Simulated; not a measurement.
# Ge4Mg2Y4, r2SCAN: a self-consistent calculation at fixed positions

Program: an electronic-structure code (development build), plane waves with its own PAW datasets. The cell is disordered. It was generated, and needn't be a real material.

## Input

Lengths are in Å, energies in eV and positions fractional. Keys for the starting density, mixing and convergence are left out.

```yaml
crystal:
  lattice:
    - [5.647271, 0.383469, 0.627673]
    - [-0.688915, 6.063015, -0.524698]
    - [0.417271, 0.771643, 7.043482]
  atoms:
    - { symbol: Ge, position: [0.634625, 0.629371, 0.866167] }
    - { symbol: Ge, position: [0.727799, 0.770836, 0.17272] }
    - { symbol: Ge, position: [0.980192, 0.925623, 0.713379] }
    - { symbol: Ge, position: [0.178012, 0.282303, 0.695107] }
    - { symbol: Mg, position: [0.309317, 0.915458, 0.229971] }
    - { symbol: Mg, position: [0.905403, 0.13713, 0.275537] }
    - { symbol: "Y", position: [0.514491, 0.94836, 0.598959] }
    - { symbol: "Y", position: [0.127756, 0.537106, 0.018773] }
    - { symbol: "Y", position: [0.916855, 0.560695, 0.487694] }
    - { symbol: "Y", position: [0.450096, 0.37642, 0.322205] }
kpoints:
  mp_grid: { grid: [3, 3, 3], shift: [0.0, 0.5, 0.0] }
magnetization:
  spin_polarized: false
scf:
  occupations: { method: fermi_dirac }
  lower_state_search: "off"
hamiltonian:
  pseudopotentials: { kind: paw }
  xc: r2scan
basis:
  ecutwfc: 500
```

## Result

- Free energy: -36503.6848 eV per cell, -3650.3685 eV per atom (its zero depends on the PAW datasets)
- Energy extrapolated to zero smearing: -36503.5734 eV per cell
- Valence electrons: 120
- k-points at the start of the run: 14
- Spin: not polarised

Electrons near each atom are the smooth valence density's integral over a sphere (radii in Å: Ge 1.40, Mg 1.40, Y 1.40). The spheres may overlap, only waves up to 11 Å⁻¹ are summed, and the values aren't ionic charges.

| Atom | Electrons |
|---|---|
| Ge 1 | 13.03 |
| Ge 2 | 13.17 |
| Ge 3 | 13.02 |
| Ge 4 | 13.12 |
| Mg 5 | 9.07 |
| Mg 6 | 9.12 |
| Y 7 | 8.89 |
| Y 8 | 8.92 |
| Y 9 | 8.97 |
| Y 10 | 8.97 |

Long-wave Fourier components of the smooth valence density, as its integral over the cell times exp(-iG·r), in electrons:

| h k l | d, Å | Re | Im |
|---|---|---|---|
| 0 0 1 | 6.986 | -4.74 | 0.03 |
| 0 1 0 | 6.113 | 0.40 | 14.6 |
| 1 0 0 | 5.598 | 8.65 | 4.88 |
| 1 0 1 | 4.800 | 2.60 | 13.1 |
| 0 1 1 | 4.661 | -8.32 | 13.4 |
| 0 1 -1 | 4.543 | -11.8 | 16.0 |
| 1 -1 0 | 4.253 | 26.1 | 6.75 |
| 1 0 -1 | 4.035 | -10.2 | -4.21 |
| 1 1 0 | 4.014 | -18.9 | -8.15 |
| 1 -1 1 | 3.836 | 5.75 | 20.2 |
| 1 1 1 | 3.718 | 3.33 | -9.53 |
| 0 0 2 | 3.493 | -29.2 | -10.4 |
| 1 -1 -1 | 3.459 | 7.48 | -8.93 |
| 1 1 -1 | 3.283 | 0.26 | 2.30 |

This state isn't known to be the ground state.
